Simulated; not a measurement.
# Li18Al8, a composed functional: a self-consistent calculation at fixed positions

Program: an electronic-structure code (development build), plane waves with its own PAW datasets. The cell is a crystal's, with a point defect. It was generated, and needn't be a real material.

## Input

Lengths are in Å, energies in eV and positions fractional. Keys for the starting density, mixing and convergence are left out.

```yaml
crystal:
  lattice:
    - [-1.798086, 4.442189, -5.002447]
    - [-7.911014, -1.996715, 4.96133]
    - [1.570401, 4.370265, 5.012426]
  atoms:
    - { symbol: Li, position: [0.458311, 0.545638, 0.272852] }
    - { symbol: Li, position: [0.95351, 0.513549, 0.791192] }
    - { symbol: Li, position: [0.060885, 0.475304, 0.181963] }
    - { symbol: Li, position: [0.517033, 0.455819, 0.662014] }
    - { symbol: Al, position: [0.317595, 0.686679, 0.54456] }
    - { symbol: Al, position: [0.807688, 0.706037, 0.03363] }
    - { symbol: Al, position: [0.166315, 0.294135, 0.944574] }
    - { symbol: Al, position: [0.683542, 0.298586, 0.483731] }
    - { symbol: Li, position: [0.122568, 0.817069, 0.765633] }
    - { symbol: Li, position: [0.651288, 0.834082, 0.277257] }
    - { symbol: Li, position: [0.368436, 0.169184, 0.699528] }
    - { symbol: Li, position: [0.837797, 0.16129, 0.220292] }
    - { symbol: Li, position: [0.397227, 0.068093, 0.10601] }
    - { symbol: Li, position: [0.935867, 0.091098, 0.614607] }
    - { symbol: Li, position: [0.028267, 0.892011, 0.378315] }
    - { symbol: Li, position: [0.549423, 0.89668, 0.885055] }
    - { symbol: Al, position: [0.258876, 0.228718, 0.348618] }
    - { symbol: Al, position: [0.792424, 0.244981, 0.8339] }
    - { symbol: Li, position: [0.218021, 0.767957, 0.154388] }
    - { symbol: Al, position: [0.694482, 0.730161, 0.683187] }
    - { symbol: Li, position: [0.13034, 0.365052, 0.581671] }
    - { symbol: Li, position: [0.60495, 0.41402, 0.094259] }
    - { symbol: Li, position: [0.386949, 0.597224, 0.912465] }
    - { symbol: Li, position: [0.871731, 0.643857, 0.367799] }
    - { symbol: Li, position: [0.023832, 0.012799, 0.011619] }
    - { symbol: Al, position: [0.517343, 0.988343, 0.498753] }
kpoints:
  mp_grid: { grid: [3, 2, 3], shift: [0.5, 0.5, 0.0] }
magnetization:
  spin_polarized: false
scf:
  occupations: { method: gaussian, width: 0.0177 }
  lower_state_search: "off"
hamiltonian:
  pseudopotentials: { kind: paw }
  xc: { exchange: slater, correlation: pbe }
basis:
  ecutwfc: 420
```

## Result

- Free energy: -7583.5770 eV per cell, -291.6760 eV per atom (its zero depends on the PAW datasets)
- Energy extrapolated to zero smearing: -7583.5768 eV per cell
- Valence electrons: 78
- k-points at the start of the run: 9
- Spin: not polarised

Electrons near each atom are the smooth valence density's integral over a sphere (radii in Å: Li 1.40, Al 1.40). The spheres may overlap, only waves up to 11 Å⁻¹ are summed, and the values aren't ionic charges.

| Atom | Electrons |
|---|---|
| Li 1 | 2.74 |
| Li 2 | 2.74 |
| Li 3 | 2.65 |
| Li 4 | 2.82 |
| Al 5 | 1.98 |
| Al 6 | 2.10 |
| Al 7 | 2.04 |
| Al 8 | 2.01 |
| Li 9 | 2.67 |
| Li 10 | 2.82 |
| Li 11 | 2.86 |
| Li 12 | 2.70 |
| Li 13 | 2.66 |
| Li 14 | 2.74 |
| Li 15 | 2.68 |
| Li 16 | 2.72 |
| Al 17 | 1.94 |
| Al 18 | 2.09 |
| Li 19 | 2.75 |
| Al 20 | 2.10 |
| Li 21 | 2.88 |
| Li 22 | 2.70 |
| Li 23 | 2.85 |
| Li 24 | 2.87 |
| Li 25 | 2.71 |
| Al 26 | 1.84 |

Long-wave Fourier components of the smooth valence density, as its integral over the cell times exp(-iG·r), in electrons:

| h k l | d, Å | Re | Im |
|---|---|---|---|
| 0 1 0 | 9.126 | -1.94 | 1.16 |
| 0 0 1 | 6.722 | 0.81 | -0.55 |
| 1 0 0 | 6.524 | 0.47 | -0.90 |
| 1 -1 0 | 6.227 | 2.79 | 1.21 |
| 0 1 1 | 5.424 | 2.61 | 0.81 |
| 0 1 -1 | 5.401 | -2.67 | 2.45 |
| 1 0 -1 | 5.139 | -1.98 | -0.40 |
| 1 -1 -1 | 5.000 | -1.02 | 0.56 |
| 1 1 0 | 4.703 | 1.39 | -0.47 |
| 0 2 0 | 4.563 | 0.09 | -0.26 |
| 1 -2 0 | 4.381 | -1.89 | -0.33 |
| 1 0 1 | 4.328 | 0.93 | -1.77 |
| 1 -1 1 | 4.232 | -2.55 | -0.62 |
| 1 1 -1 | 4.092 | 0.02 | -1.47 |

This state isn't known to be the ground state.
